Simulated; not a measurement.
# Ba3As4Li4, BLYP: a self-consistent calculation at fixed positions

Program: an electronic-structure code (development build), plane waves with its own PAW datasets. The cell matches entry 2008761 of the Crystallography Open Database, at 0.988 times its volume per atom.

## Input

Lengths are in Å, energies in eV and positions fractional. Keys for the starting density, mixing and convergence are left out.

```yaml
crystal:
  lattice:
    - [-2.3424424, 3.57263056, 7.79071023]
    - [2.3424424, -3.57263056, 7.79071023]
    - [2.3424424, 3.57263056, -7.79071023]
  atoms:
    - { symbol: Ba, position: [0.0, 0.0, 0.0] }
    - { symbol: Ba, position: [0.6315, 0.1315, 0.5] }
    - { symbol: Ba, position: [0.3685, 0.8685, 0.5] }
    - { symbol: As, position: [0.67334, 0.5, 0.17334] }
    - { symbol: As, position: [0.32666, 0.5, 0.82666] }
    - { symbol: As, position: [0.21219, 0.21219, 0.0] }
    - { symbol: As, position: [0.78781, 0.78781, 0.0] }
    - { symbol: Li, position: [0.6221, 0.3211, 0.301] }
    - { symbol: Li, position: [0.0201, 0.3211, 0.699] }
    - { symbol: Li, position: [0.3779, 0.6789, 0.699] }
    - { symbol: Li, position: [0.9799, 0.6789, 0.301] }
kpoints:
  mp_grid: { grid: [3, 4, 5], shift: [0.5, 0.5, 0.5] }
magnetization:
  spin_polarized: false
scf:
  occupations: { method: fermi_dirac, width: 0.0114 }
  lower_state_search: "off"
hamiltonian:
  pseudopotentials: { kind: paw }
  xc: blyp
basis:
  ecutwfc: 420
```

## Result

- Free energy: -38202.4732 eV per cell, -3472.9521 eV per atom (its zero depends on the PAW datasets)
- Energy extrapolated to zero smearing: -38202.4732 eV per cell
- Valence electrons: 102
- k-points at the start of the run: 30
- Spin: not polarised

Electrons near each atom are the smooth valence density's integral over a sphere (radii in Å: Ba 1.40, As 1.40, Li 1.40). The spheres may overlap, only waves up to 11 Å⁻¹ are summed, and the values aren't ionic charges.

| Atom | Electrons |
|---|---|
| Ba 1 | 7.39 |
| Ba 2 | 7.42 |
| Ba 3 | 7.42 |
| As 4 | 14.17 |
| As 5 | 14.17 |
| As 6 | 14.12 |
| As 7 | 14.12 |
| Li 8 | 2.66 |
| Li 9 | 2.66 |
| Li 10 | 2.66 |
| Li 11 | 2.66 |

Long-wave Fourier components of the smooth valence density, as the integral over the cell of the density times exp(-iG·r), in electrons:

| h k l | d, Å | Re | Im |
|---|---|---|---|
| 1 1 -1 | 7.791 | 3.11 | 0.00 |
| 0 1 -1 | 6.495 | -7.56 | 0.00 |
| 1 0 0 | 6.495 | -7.55 | 0.00 |
| 1 0 -1 | 4.487 | -8.96 | 0.00 |
| 0 1 0 | 4.487 | -8.96 | 0.00 |
| 1 2 -2 | 4.201 | -15.8 | 0.00 |
| 2 1 -1 | 4.201 | -15.8 | 0.00 |
| 0 0 1 | 3.918 | 27.0 | 0.00 |
| 1 -1 0 | 3.918 | 27.0 | 0.00 |
| 2 2 -2 | 3.895 | 30.4 | 0.00 |
| 1 -1 1 | 3.573 | 16.6 | 0.00 |
| 1 1 -2 | 3.500 | -2.89 | 0.00 |
| 1 1 0 | 3.500 | -2.89 | 0.00 |
| 2 0 -1 | 3.500 | -2.89 | 0.00 |

This state isn't known to be the ground state.
